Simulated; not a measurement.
# Li2ZrPdO6, revPBE +U: a self-consistent calculation at fixed positions

Program: an electronic-structure code (development build), plane waves with its own PAW datasets. The cell is a known structure type with other elements put in, at an estimated volume. It was generated, and needn't be a real material.

## Input

Lengths are in Å, energies in eV and positions fractional. Keys for the starting density, mixing and convergence are left out.

```yaml
crystal:
  lattice:
    - [2.41048278, 4.1750758, 0.0]
    - [-2.41048278, 4.1750758, 0.0]
    - [-2.41048278, 1.39168832, 4.30257037]
  atoms:
    - { symbol: Li, position: [0.286, 0.428, 0.858] }
    - { symbol: Li, position: [0.765, 0.47, 0.295] }
    - { symbol: Zr, position: [0.0002, 0.9996, 0.0006] }
    - { symbol: Pd, position: [0.4942, 0.0116, 0.4826] }
    - { symbol: O, position: [0.127, 0.162, 0.213] }
    - { symbol: O, position: [0.711, 0.914, 0.213] }
    - { symbol: O, position: [0.375, 0.498, 0.213] }
    - { symbol: O, position: [0.223, 0.16, 0.731] }
    - { symbol: O, position: [0.617, 0.492, 0.731] }
    - { symbol: O, position: [0.891, 0.886, 0.731] }
kpoints:
  mp_grid: { grid: [5, 5, 4], shift: [0.0, 0.5, 0.5] }
magnetization:
  spin_polarized: false
scf:
  occupations: { method: fermi_dirac }
  lower_state_search: "off"
hamiltonian:
  pseudopotentials: { kind: paw }
  xc: revpbe
  hubbard:
    projectors: all-electron-ortho-atomic
    sites: [{ species: Pd, l: d, u_eff: 0.83 }]
basis:
  ecutwfc: 420
```

## Result

- Free energy: -14984.3068 eV per cell, -1498.4307 eV per atom (its zero depends on the PAW datasets)
- Energy extrapolated to zero smearing: -14984.2017 eV per cell
- Valence electrons: 72
- k-points at the start of the run: 50
- Spin: not polarised

Electrons near each atom are the smooth valence density's integral over a sphere (radii in Å: Li 1.40, Zr 1.40, Pd 1.40, O 0.95). The spheres may overlap, only waves up to 11 Å⁻¹ are summed, and the values aren't ionic charges.

| Atom | Electrons |
|---|---|
| Li 1 | 4.66 |
| Li 2 | 4.14 |
| Zr 3 | 12.39 |
| Pd 4 | 18.86 |
| O 5 | 5.90 |
| O 6 | 5.90 |
| O 7 | 5.90 |
| O 8 | 5.80 |
| O 9 | 5.80 |
| O 10 | 5.80 |

Eigenvalues of the Hubbard occupation matrices (for one spin):

- Pd 4 4d: 0.61 0.61 0.92 0.93 0.93

Long-wave Fourier components of the smooth valence density, as its integral over the cell times exp(-iG·r), in electrons:

| h k l | d, Å | Re | Im |
|---|---|---|---|
| 0 0 1 | 4.303 | -3.20 | -1.62 |
| 0 1 1 | 3.972 | -6.28 | -1.18 |
| 1 1 0 | 3.972 | -6.28 | 1.18 |
| 1 0 0 | 3.972 | -6.28 | -1.18 |
| 1 0 -1 | 3.506 | 18.9 | -5.04 |
| 0 1 0 | 3.506 | 18.9 | -5.04 |
| 1 1 1 | 3.506 | 18.9 | 5.04 |
| 0 1 2 | 2.553 | 14.0 | 0.58 |
| 1 1 -1 | 2.553 | 14.0 | -0.58 |
| 1 0 1 | 2.553 | 14.0 | 0.58 |
| 1 2 1 | 2.410 | 6.53 | -0.37 |
| 1 -1 -1 | 2.410 | 6.53 | -0.37 |
| 2 1 0 | 2.410 | 6.53 | 0.37 |
| 1 0 -2 | 2.196 | -4.54 | 0.89 |

This state isn't known to be the ground state.
